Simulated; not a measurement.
# LaO6Ba2Ru, r2SCAN: a self-consistent calculation at fixed positions

Program: an electronic-structure code (development build), plane waves with its own PAW datasets. The cell is strained, with displaced atoms. It was generated, and needn't be a real material.

## Input

Lengths are in Å, energies in eV and positions fractional. Keys for the starting density, mixing and convergence are left out.

```yaml
crystal:
  lattice:
    - [2.917447, 3.005651, 4.25577]
    - [2.93635, -3.095063, 4.323049]
    - [6.016673, -0.015665, -0.080352]
  atoms:
    - { symbol: La, position: [0.500436, 0.496452, 0.002704] }
    - { symbol: O, position: [0.211559, 0.759801, 0.289075] }
    - { symbol: O, position: [0.780161, 0.27075, 0.692509] }
    - { symbol: O, position: [0.803516, 0.247603, 0.227378] }
    - { symbol: O, position: [0.196323, 0.751058, 0.762455] }
    - { symbol: Ba, position: [0.754759, 0.742009, 0.252828] }
    - { symbol: Ba, position: [0.252741, 0.270641, 0.72865] }
    - { symbol: Ru, position: [0.999404, 0.993769, 0.504591] }
    - { symbol: O, position: [0.256344, 0.188255, 0.281647] }
    - { symbol: O, position: [0.735906, 0.810225, 0.718602] }
kpoints:
  mp_grid: { grid: [4, 4, 4], shift: [0.0, 0.5, 0.0] }
magnetization:
  spin_polarized: false
scf:
  occupations: { method: fermi_dirac }
  lower_state_search: "off"
hamiltonian:
  pseudopotentials: { kind: paw }
  xc: r2scan
basis:
  ecutwfc: 500
```

## Result

- Free energy: -27505.5923 eV per cell, -2750.5592 eV per atom (its zero depends on the PAW datasets)
- Energy extrapolated to zero smearing: -27505.4553 eV per cell
- Valence electrons: 83
- k-points at the start of the run: 32
- Spin: not polarised

Electrons near each atom are the smooth valence density's integral over a sphere (radii in Å: La 1.40, O 0.95, Ba 1.40, Ru 1.40). The spheres may overlap, only waves up to 11 Å⁻¹ are summed, and the values aren't ionic charges.

| Atom | Electrons |
|---|---|
| La 1 | 8.43 |
| O 2 | 5.70 |
| O 3 | 5.68 |
| O 4 | 5.68 |
| O 5 | 5.69 |
| Ba 6 | 7.33 |
| Ba 7 | 7.33 |
| Ru 8 | 15.71 |
| O 9 | 5.68 |
| O 10 | 5.68 |

Long-wave Fourier components of the smooth valence density, as the integral over the cell of the density times exp(-iG·r), in electrons:

| h k l | d, Å | Re | Im |
|---|---|---|---|
| 0 1 0 | 5.033 | 8.23 | 0.40 |
| 0 0 1 | 5.015 | -10.8 | 0.02 |
| 1 0 0 | 4.940 | 10.9 | 0.14 |
| 1 1 1 | 4.866 | -9.87 | -0.27 |
| 1 1 0 | 4.327 | 17.6 | 0.37 |
| 0 1 1 | 4.296 | -18.0 | -0.77 |
| 1 0 1 | 4.269 | -17.7 | 0.01 |
| 0 1 -1 | 3.096 | -12.7 | 1.00 |
| 1 0 -1 | 3.063 | -12.0 | 0.43 |
| 1 -1 0 | 3.050 | 11.3 | -1.24 |
| 1 2 1 | 3.035 | -12.4 | -1.39 |
| 1 1 2 | 3.007 | 11.8 | -0.61 |
| 2 1 1 | 2.985 | -12.3 | 0.66 |
| 1 1 -1 | 2.635 | -0.98 | -0.02 |

This state isn't known to be the ground state.
